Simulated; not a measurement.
# Bi2YIO4, PBE: a self-consistent calculation at fixed positions

Program: an electronic-structure code (development build), plane waves with its own PAW datasets. The cell is strained, with displaced atoms. It was generated, and needn't be a real material.

## Input

Lengths are in Å, energies in eV and positions fractional. Keys for the starting density, mixing and convergence are left out.

```yaml
crystal:
  lattice:
    - [4.009361, -8.7e-05, -0.000366]
    - [-8.7e-05, 4.009304, -8.0e-06]
    - [-0.000896, -2.0e-05, 9.826277]
  atoms:
    - { symbol: Bi, position: [0.466165, 0.552532, 0.721524] }
    - { symbol: Bi, position: [0.419167, 0.492522, 0.253171] }
    - { symbol: "Y", position: [0.987751, 0.00057, 0.979766] }
    - { symbol: I, position: [0.948698, 0.94747, 0.505775] }
    - { symbol: O, position: [0.496369, 0.990187, 0.84694] }
    - { symbol: O, position: [0.997856, 0.507886, 0.842379] }
    - { symbol: O, position: [0.500586, 0.97788, 0.154718] }
    - { symbol: O, position: [0.009277, 0.435897, 0.144193] }
kpoints:
  mp_grid: { grid: [5, 5, 2], shift: [0.0, 0.0, 0.0] }
magnetization:
  spin_polarized: false
scf:
  occupations: { method: fermi_dirac, width: 0.0174 }
  lower_state_search: "off"
hamiltonian:
  pseudopotentials: { kind: paw }
  xc: pbe
basis:
  ecutwfc: 420
```

## Result

- Free energy: -38428.8785 eV per cell, -4803.6098 eV per atom (its zero depends on the PAW datasets)
- Energy extrapolated to zero smearing: -38428.8785 eV per cell
- Valence electrons: 82
- k-points at the start of the run: 26
- Spin: not polarised

Electrons near each atom are the smooth valence density's integral over a sphere (radii in Å: Bi 1.40, Y 1.40, I 1.40, O 0.95). The spheres may overlap, only waves up to 11 Å⁻¹ are summed, and the values aren't ionic charges.

| Atom | Electrons |
|---|---|
| Bi 1 | 12.66 |
| Bi 2 | 12.86 |
| Y 3 | 8.73 |
| I 4 | 15.12 |
| O 5 | 5.66 |
| O 6 | 5.64 |
| O 7 | 5.62 |
| O 8 | 5.70 |

Long-wave Fourier components of the smooth valence density, as the integral over the cell of the density times exp(-iG·r), in electrons:

| h k l | d, Å | Re | Im |
|---|---|---|---|
| 0 0 1 | 9.826 | 4.65 | 1.86 |
| 0 0 2 | 4.913 | -7.96 | -2.79 |
| 1 0 0 | 4.009 | 0.18 | -2.78 |
| 0 1 0 | 4.009 | -0.38 | 6.03 |
| 1 0 -1 | 3.712 | 0.16 | -3.77 |
| 0 1 -1 | 3.712 | 2.14 | -6.21 |
| 0 1 1 | 3.712 | -7.89 | -3.61 |
| 1 0 1 | 3.712 | -5.81 | -2.32 |
| 0 0 3 | 3.275 | -18.9 | 3.56 |
| 1 0 -2 | 3.107 | 30.5 | 6.42 |
| 0 1 -2 | 3.106 | 30.4 | -1.58 |
| 0 1 2 | 3.106 | 29.5 | 4.28 |
| 1 0 2 | 3.106 | 29.5 | 12.0 |
| 1 -1 0 | 2.835 | 10.5 | 9.87 |

This state isn't known to be the ground state.
